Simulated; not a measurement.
# Ir6Sn5B2, PBE: a self-consistent calculation at fixed positions

Program: an electronic-structure code (development build), plane waves with its own PAW datasets. The cell is a slab in vacuum. It was generated, and needn't be a real material.

## Input

Lengths are in Å, energies in eV and positions fractional. Keys for the starting density, mixing and convergence are left out.

```yaml
crystal:
  lattice:
    - [5.615179, 0.0, 0.0]
    - [0.496385, -6.612219, 0.0]
    - [0.0, 0.0, 13.524615]
  atoms:
    - { symbol: Ir, position: [0.223604, 0.557851, 0.436152] }
    - { symbol: Ir, position: [0.726926, 0.553885, 0.205995] }
    - { symbol: Ir, position: [0.229631, 0.929306, 0.323597] }
    - { symbol: Ir, position: [0.671071, 0.540195, 0.435041] }
    - { symbol: Ir, position: [0.205093, 0.533366, 0.201517] }
    - { symbol: Ir, position: [0.712808, 0.919635, 0.318902] }
    - { symbol: Sn, position: [0.493797, 0.628216, 0.021169] }
    - { symbol: Sn, position: [0.446858, 0.182655, 0.160878] }
    - { symbol: Sn, position: [0.957934, 0.272684, 0.323116] }
    - { symbol: Sn, position: [0.007491, 0.842426, 0.137048] }
    - { symbol: Sn, position: [0.989892, 0.355409, 0.053144] }
    - { symbol: B, position: [0.965275, 0.644823, 0.309663] }
    - { symbol: B, position: [0.445908, 0.663442, 0.324681] }
kpoints:
  mp_grid: { grid: [3, 3, 1], shift: [0.0, 0.0, 0.0] }
magnetization:
  spin_polarized: false
scf:
  occupations: { method: fermi_dirac }
  lower_state_search: "off"
hamiltonian:
  pseudopotentials: { kind: paw }
  xc: pbe
basis:
  ecutwfc: 420
```

## Result

- Free energy: -102037.5329 eV per cell, -7849.0410 eV per atom (its zero depends on the PAW datasets)
- Energy extrapolated to zero smearing: -102037.3406 eV per cell
- Valence electrons: 178
- k-points at the start of the run: 5
- Spin: not polarised

Electrons near each atom are the smooth valence density's integral over a sphere (radii in Å: Ir 1.40, Sn 1.40, B 1.15). The spheres may overlap, only waves up to 11 Å⁻¹ are summed, and the values aren't ionic charges.

| Atom | Electrons |
|---|---|
| Ir 1 | 15.88 |
| Ir 2 | 16.20 |
| Ir 3 | 15.97 |
| Ir 4 | 15.87 |
| Ir 5 | 16.37 |
| Ir 6 | 15.85 |
| Sn 7 | 12.06 |
| Sn 8 | 12.15 |
| Sn 9 | 12.37 |
| Sn 10 | 12.38 |
| Sn 11 | 12.20 |
| B 12 | 3.18 |
| B 13 | 3.23 |

Long-wave Fourier components of the smooth valence density, as its integral over the cell times exp(-iG·r), in electrons:

| h k l | d, Å | Re | Im |
|---|---|---|---|
| 0 0 1 | 13.525 | -1.46 | -120 |
| 0 0 2 | 6.762 | -20.0 | 8.47 |
| 0 1 0 | 6.612 | -39.5 | 21.4 |
| 0 1 1 | 5.940 | 12.7 | 5.07 |
| 0 1 -1 | 5.940 | -12.9 | -20.8 |
| 1 0 0 | 5.599 | 7.87 | -2.72 |
| 1 0 1 | 5.174 | 0.71 | -11.8 |
| 1 0 -1 | 5.174 | 2.73 | 8.71 |
| 0 1 2 | 4.728 | -32.4 | 7.25 |
| 0 1 -2 | 4.728 | -14.9 | -7.84 |
| 0 0 3 | 4.508 | 6.54 | -18.4 |
| 1 1 0 | 4.440 | 2.41 | -11.3 |
| 1 0 2 | 4.313 | -12.6 | -4.48 |
| 1 0 -2 | 4.313 | -4.69 | 0.31 |

This state isn't known to be the ground state.
